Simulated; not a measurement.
# Mg2CuW, a composed functional: a self-consistent calculation at fixed positions

Program: an electronic-structure code (development build), plane waves with its own PAW datasets. The cell is a known structure type with other elements put in, then strained and with its atoms displaced. It was generated, and needn't be a real material.

## Input

Lengths are in Å, energies in eV and positions fractional. Keys for the starting density, mixing and convergence are left out.

```yaml
crystal:
  lattice:
    - [-0.147571, 3.25548, 3.37948]
    - [3.333636, -0.123808, 3.355716]
    - [3.314138, 3.212218, -0.10431]
  atoms:
    - { symbol: Mg, position: [0.232465, 0.251064, 0.230169] }
    - { symbol: Mg, position: [0.749996, 0.737914, 0.75468] }
    - { symbol: Cu, position: [0.545424, 0.435856, 0.499676], spin: 1.0 }
    - { symbol: W, position: [0.005763, 0.977507, 0.007982], spin: -1.0 }
kpoints:
  mp_grid: { grid: [3, 3, 3], shift: [0, 0, 0] }
magnetization:
  spin_polarized: true
scf:
  occupations: { method: methfessel_paxton, width: 0.0452 }
hamiltonian:
  pseudopotentials: { kind: paw }
  xc: { exchange: pbe, correlation: pbe, exx: { coeff: 0.192 } }
basis:
  ecutwfc: 420
```

## Result

The hybrid ran on the mesh above. Its free energy and density were then corrected to a 5×5×5 mesh, by adding the change that a PBE run showed between the two meshes.

- Free energy: -20852.7068 eV per cell, -5213.1767 eV per atom (its zero depends on the PAW datasets)
- Valence electrons: 53
- k-points at the start of the run: 14
- Spin: collinear
- Total spin moment of the cell: about -3.4 μB

Electrons near each atom are the smooth valence density's integral over a sphere (radii in Å: Mg 1.40, Cu 1.40, W 1.40). The spheres may overlap, only waves up to 11 Å⁻¹ are summed, and the values aren't ionic charges. The spin moments are the program's own, from other spheres that don't overlap.

| Atom | Electrons | Spin moment, μB |
|---|---|---|
| Mg 1 | 9.05 | 0.01 |
| Mg 2 | 9.04 | 0.01 |
| Cu 3 | 18.29 | 0.01 |
| W 4 | 12.12 | -1.95 |

Long-wave Fourier components of the smooth valence density, as its integral over the cell times exp(-iG·r), in electrons:

| h k l | d, Å | Re | Im |
|---|---|---|---|
| 1 0 0 | 3.971 | -5.20 | 4.29 |
| 0 1 0 | 3.938 | -6.23 | -5.06 |
| 0 0 1 | 3.902 | -5.57 | -0.45 |
| 1 1 1 | 3.746 | -8.20 | -1.61 |
| 1 1 0 | 3.417 | 8.66 | 1.34 |
| 0 1 1 | 3.393 | 7.46 | 5.59 |
| 1 0 1 | 3.292 | 7.99 | -6.47 |
| 1 0 -1 | 2.455 | 31.1 | -3.54 |
| 1 -1 0 | 2.425 | 28.1 | -8.96 |
| 0 1 -1 | 2.401 | 29.8 | 5.91 |
| 1 2 1 | 2.362 | 28.6 | 9.56 |
| 2 1 1 | 2.341 | 29.9 | 0.37 |
| 1 1 2 | 2.305 | 29.6 | 3.80 |
| 1 -1 -1 | 2.088 | -4.99 | 6.95 |

This state isn't known to be the ground state.
